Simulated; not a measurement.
# O2Na5CuHg, r2SCAN: a self-consistent calculation at fixed positions

Program: an electronic-structure code (development build), plane waves with its own PAW datasets. The cell is disordered. It was generated, and needn't be a real material.

## Input

Lengths are in Å, energies in eV and positions fractional. Keys for the starting density, mixing and convergence are left out.

```yaml
crystal:
  lattice:
    - [5.150452, 0.200964, 0.726341]
    - [-1.253905, 5.488445, -0.621482]
    - [-0.754838, -0.448935, 6.537761]
  atoms:
    - { symbol: O, position: [0.247901, 0.933418, 0.494806] }
    - { symbol: O, position: [0.870478, 0.475825, 0.306835] }
    - { symbol: Na, position: [0.277357, 0.418155, 0.444065] }
    - { symbol: Na, position: [0.336106, 0.197993, 0.815821] }
    - { symbol: Na, position: [0.730765, 0.133579, 0.491779] }
    - { symbol: Na, position: [0.864163, 0.302494, 0.958126] }
    - { symbol: Cu, position: [0.584635, 0.635125, 0.149179] }
    - { symbol: Na, position: [0.815755, 0.681425, 0.649453] }
    - { symbol: Hg, position: [0.364103, 0.002868, 0.170221] }
kpoints:
  mp_grid: { grid: [4, 4, 3], shift: [0.5, 0.5, 0.5] }
magnetization:
  spin_polarized: false
scf:
  occupations: { method: fermi_dirac }
  lower_state_search: "off"
hamiltonian:
  pseudopotentials: { kind: paw }
  xc: r2scan
basis:
  ecutwfc: 500
```

## Result

- Free energy: -29036.5103 eV per cell, -3226.2789 eV per atom (its zero depends on the PAW datasets)
- Energy extrapolated to zero smearing: -29036.4783 eV per cell
- Valence electrons: 96
- k-points at the start of the run: 24
- Spin: not polarised

Electrons near each atom are the smooth valence density's integral over a sphere (radii in Å: O 0.95, Na 1.40, Cu 1.40, Hg 1.40). The spheres may overlap, only waves up to 11 Å⁻¹ are summed, and the values aren't ionic charges.

| Atom | Electrons |
|---|---|
| O 1 | 5.48 |
| O 2 | 5.50 |
| Na 3 | 8.29 |
| Na 4 | 8.40 |
| Na 5 | 8.33 |
| Na 6 | 8.33 |
| Cu 7 | 18.21 |
| Na 8 | 8.25 |
| Hg 9 | 18.64 |

Long-wave Fourier components of the smooth valence density, as its integral over the cell times exp(-iG·r), in electrons:

| h k l | d, Å | Re | Im |
|---|---|---|---|
| 0 0 1 | 6.522 | 1.88 | -22.9 |
| 0 1 0 | 5.492 | 0.26 | -3.40 |
| 1 0 0 | 5.103 | -20.0 | 0.85 |
| 0 1 -1 | 4.545 | -10.7 | -0.24 |
| 1 -1 0 | 4.168 | 0.59 | -13.6 |
| 1 0 -1 | 4.033 | -8.09 | -15.5 |
| 1 0 1 | 4.005 | -14.3 | 18.8 |
| 0 1 1 | 3.925 | 9.47 | 1.83 |
| 1 -1 1 | 3.695 | 4.09 | 2.80 |
| 1 1 0 | 3.419 | -15.2 | -26.8 |
| 1 -1 -1 | 3.354 | -0.13 | -6.78 |
| 0 0 2 | 3.261 | 1.01 | -15.1 |
| 1 1 -1 | 3.157 | 19.8 | -21.6 |
| 0 1 -2 | 3.006 | -25.4 | -6.78 |

This state isn't known to be the ground state.
